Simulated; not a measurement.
# Sn3Mg3La3, r2SCAN: a self-consistent calculation at fixed positions

Program: an electronic-structure code (development build), plane waves with its own PAW datasets. The cell is a slab in vacuum. It was generated, and needn't be a real material.

## Input

Lengths are in Å, energies in eV and positions fractional. Keys for the starting density, mixing and convergence are left out.

```yaml
crystal:
  lattice:
    - [8.093125, 0.0, 0.0]
    - [-3.941903, -8.416537, 0.0]
    - [0.0, 0.0, 20.61976975]
  atoms:
    - { symbol: Sn, position: [0.658299, 0.31499, 0.41222575] }
    - { symbol: Sn, position: [0.272171, 0.539709, 0.47558988] }
    - { symbol: Sn, position: [0.97401, 0.937734, 0.4387204] }
    - { symbol: Mg, position: [0.844869, 0.93479, 0.58777425] }
    - { symbol: Mg, position: [0.681883, 0.602352, 0.4883016] }
    - { symbol: Mg, position: [0.129781, 0.756472, 0.53910373] }
    - { symbol: La, position: [0.873888, 0.322305, 0.55761681] }
    - { symbol: La, position: [0.311113, 0.208697, 0.52244135] }
    - { symbol: La, position: [0.545656, 0.935506, 0.43992127] }
kpoints:
  mp_grid: { grid: [3, 2, 1], shift: [0.0, 0.0, 0.0] }
magnetization:
  spin_polarized: false
scf:
  occupations: { method: fermi_dirac, width: 0.0411 }
  lower_state_search: "off"
hamiltonian:
  pseudopotentials: { kind: paw }
  xc: r2scan
efield:
  axis: 3
  dipole_correction: true
basis:
  ecutwfc: 500
```

## Result

- Free energy: -42685.0685 eV per cell, -4742.7854 eV per atom (its zero depends on the PAW datasets)
- Energy extrapolated to zero smearing: -42685.0358 eV per cell
- Valence electrons: 105
- k-points at the start of the run: 4
- Spin: not polarised

Electrons near each atom are the smooth valence density's integral over a sphere (radii in Å: Sn 1.40, Mg 1.40, La 1.40). The spheres may overlap, only waves up to 11 Å⁻¹ are summed, and the values aren't ionic charges.

| Atom | Electrons |
|---|---|
| Sn 1 | 12.16 |
| Sn 2 | 12.19 |
| Sn 3 | 12.15 |
| Mg 4 | 8.69 |
| Mg 5 | 8.74 |
| Mg 6 | 8.72 |
| La 7 | 8.09 |
| La 8 | 8.11 |
| La 9 | 8.08 |

Long-wave Fourier components of the smooth valence density, as its integral over the cell times exp(-iG·r), in electrons:

| h k l | d, Å | Re | Im |
|---|---|---|---|
| 0 0 1 | 20.620 | -96.7 | -6.42 |
| 0 0 2 | 10.310 | 74.6 | 11.1 |
| 0 1 0 | 8.416 | 2.59 | 1.19 |
| 0 1 1 | 7.792 | -3.35 | -1.01 |
| 0 1 -1 | 7.792 | 1.53 | -3.51 |
| 1 0 0 | 7.329 | 5.98 | 9.94 |
| 1 -1 0 | 7.258 | 5.33 | -3.64 |
| 1 0 1 | 6.906 | -2.80 | 1.36 |
| 1 0 -1 | 6.906 | -7.89 | -15.1 |
| 0 0 3 | 6.873 | -46.1 | -12.8 |
| 1 -1 1 | 6.846 | -9.69 | 4.68 |
| 1 -1 -1 | 6.846 | -1.10 | 1.45 |
| 0 1 2 | 6.520 | -0.21 | 3.21 |
| 0 1 -2 | 6.520 | -6.85 | 6.58 |

This state isn't known to be the ground state.
